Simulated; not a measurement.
# Os4Ti4, PBE: a self-consistent calculation at fixed positions

Program: an electronic-structure code (development build), plane waves with its own PAW datasets. The cell is a crystal's, with a point defect. It was generated, and needn't be a real material.

## Input

Lengths are in Å, energies in eV and positions fractional. Keys for the starting density, mixing and convergence are left out.

```yaml
crystal:
  lattice:
    - [6.28283, -0.017906, 0.01494]
    - [-0.017906, 6.182384, -0.002464]
    - [0.00747, -0.001232, 3.163173]
  atoms:
    - { symbol: Os, position: [0.997692, 0.01108, 0.992683] }
    - { symbol: Ti, position: [0.014163, 0.498985, 0.971516] }
    - { symbol: Os, position: [0.502645, 0.990604, 0.014924] }
    - { symbol: Os, position: [0.503982, 0.510719, 0.98442] }
    - { symbol: Ti, position: [0.258144, 0.243537, 0.514959] }
    - { symbol: Ti, position: [0.253028, 0.768684, 0.483006] }
    - { symbol: Ti, position: [0.751803, 0.258779, 0.497616] }
    - { symbol: Os, position: [0.749547, 0.76043, 0.501088] }
kpoints:
  mp_grid: { grid: [3, 3, 6], shift: [0.5, 0.5, 0.0] }
magnetization:
  spin_polarized: false
scf:
  occupations: { method: fermi_dirac }
  lower_state_search: "off"
hamiltonian:
  pseudopotentials: { kind: paw }
  xc: pbe
basis:
  ecutwfc: 420
```

## Result

- Free energy: -55539.0394 eV per cell, -6942.3799 eV per atom (its zero depends on the PAW datasets)
- Energy extrapolated to zero smearing: -55538.9259 eV per cell
- Valence electrons: 112
- k-points at the start of the run: 28
- Spin: not polarised

Electrons near each atom are the smooth valence density's integral over a sphere (radii in Å: Os 1.40, Ti 1.40). The spheres may overlap, only waves up to 11 Å⁻¹ are summed, and the values aren't ionic charges.

| Atom | Electrons |
|---|---|
| Os 1 | 14.91 |
| Ti 2 | 11.11 |
| Os 3 | 14.96 |
| Os 4 | 14.87 |
| Ti 5 | 11.21 |
| Ti 6 | 11.25 |
| Ti 7 | 11.16 |
| Os 8 | 14.92 |

Long-wave Fourier components of the smooth valence density, as its integral over the cell times exp(-iG·r), in electrons:

| h k l | d, Å | Re | Im |
|---|---|---|---|
| 1 0 0 | 6.283 | -4.05 | 3.20 |
| 0 1 0 | 6.182 | 5.28 | 3.97 |
| 1 -1 0 | 4.419 | 5.62 | 1.97 |
| 1 1 0 | 4.394 | -0.09 | -2.58 |
| 0 0 1 | 3.163 | 3.79 | 1.70 |
| 2 0 0 | 3.141 | 3.78 | -0.62 |
| 0 2 0 | 3.091 | 3.85 | 1.80 |
| 1 0 1 | 2.831 | -1.16 | -0.22 |
| 1 0 -1 | 2.820 | -1.25 | -3.35 |
| 0 1 -1 | 2.817 | -0.86 | 1.45 |
| 0 1 1 | 2.815 | 1.64 | -3.61 |
| 2 -1 0 | 2.807 | -0.25 | 2.73 |
| 2 1 0 | 2.794 | 1.02 | 0.56 |
| 1 -2 0 | 2.780 | -0.35 | -0.77 |

This state isn't known to be the ground state.
